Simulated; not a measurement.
# In2O6B2, a composed functional: a self-consistent calculation at fixed positions

Program: an electronic-structure code (development build), plane waves with its own PAW datasets. The cell is strained, with displaced atoms. It was generated, and needn't be a real material.

## Input

Lengths are in Å, energies in eV and positions fractional. Keys for the starting density, mixing and convergence are left out.

```yaml
crystal:
  lattice:
    - [2.387522, 4.074725, 0.035631]
    - [-2.34833, 4.052097, 0.009134]
    - [-2.333114, 1.370736, 5.05605]
  atoms:
    - { symbol: In, position: [0.023985, 0.971795, 0.02936] }
    - { symbol: In, position: [0.513215, 0.024906, 0.510631] }
    - { symbol: O, position: [0.934415, 0.816477, 0.735923] }
    - { symbol: O, position: [0.229045, 0.238203, 0.726306] }
    - { symbol: O, position: [0.528349, 0.49901, 0.787599] }
    - { symbol: O, position: [0.065527, 0.190849, 0.276779] }
    - { symbol: O, position: [0.738216, 0.808004, 0.271048] }
    - { symbol: O, position: [0.453214, 0.48082, 0.248625] }
    - { symbol: B, position: [0.216564, 0.513283, 0.752565] }
    - { symbol: B, position: [0.715138, 0.53552, 0.243191] }
kpoints:
  mp_grid: { grid: [3, 3, 2], shift: [0, 0, 0] }
magnetization:
  spin_polarized: false
scf:
  occupations: { method: fermi_dirac, width: 0.0328 }
hamiltonian:
  pseudopotentials: { kind: paw }
  xc: { preset: r2scan0, exx: 0.278 }
basis:
  ecutwfc: 500
```

## Result

The hybrid ran on the mesh above. Its free energy and density were then corrected to a 5×5×4 mesh, by adding the change that an r2SCAN run showed between the two meshes.

- Free energy: -14949.9469 eV per cell, -1494.9947 eV per atom (its zero depends on the PAW datasets)
- Valence electrons: 68
- k-points at the start of the run: 10
- Spin: not polarised

Electrons near each atom are the smooth valence density's integral over a sphere (radii in Å: In 1.40, O 0.95, B 1.15). The spheres may overlap, only waves up to 11 Å⁻¹ are summed, and the values aren't ionic charges.

| Atom | Electrons |
|---|---|
| In 1 | 11.66 |
| In 2 | 12.30 |
| O 3 | 6.05 |
| O 4 | 6.04 |
| O 5 | 5.87 |
| O 6 | 5.84 |
| O 7 | 5.98 |
| O 8 | 6.07 |
| B 9 | 5.36 |
| B 10 | 4.52 |

Long-wave Fourier components of the smooth valence density, as the integral over the cell of the density times exp(-iG·r), in electrons:

| h k l | d, Å | Re | Im |
|---|---|---|---|
| 0 0 1 | 5.061 | -1.69 | -1.19 |
| 1 0 0 | 3.981 | -0.36 | -1.20 |
| 0 1 1 | 3.931 | -1.92 | 1.21 |
| 1 1 0 | 3.914 | -0.32 | 3.98 |
| 1 1 1 | 3.599 | 11.7 | -3.55 |
| 0 1 0 | 3.596 | 10.1 | -0.50 |
| 1 0 -1 | 3.591 | 8.29 | -1.00 |
| 1 0 1 | 2.809 | 16.6 | -1.66 |
| 0 1 2 | 2.772 | 18.4 | -4.34 |
| 1 1 -1 | 2.759 | 21.9 | 0.26 |
| 0 0 2 | 2.531 | -12.4 | -1.01 |
| 1 1 2 | 2.445 | 2.26 | 0.46 |
| 0 1 -1 | 2.440 | -1.95 | 3.97 |
| 1 0 -2 | 2.425 | 1.52 | 2.80 |

This state isn't known to be the ground state.
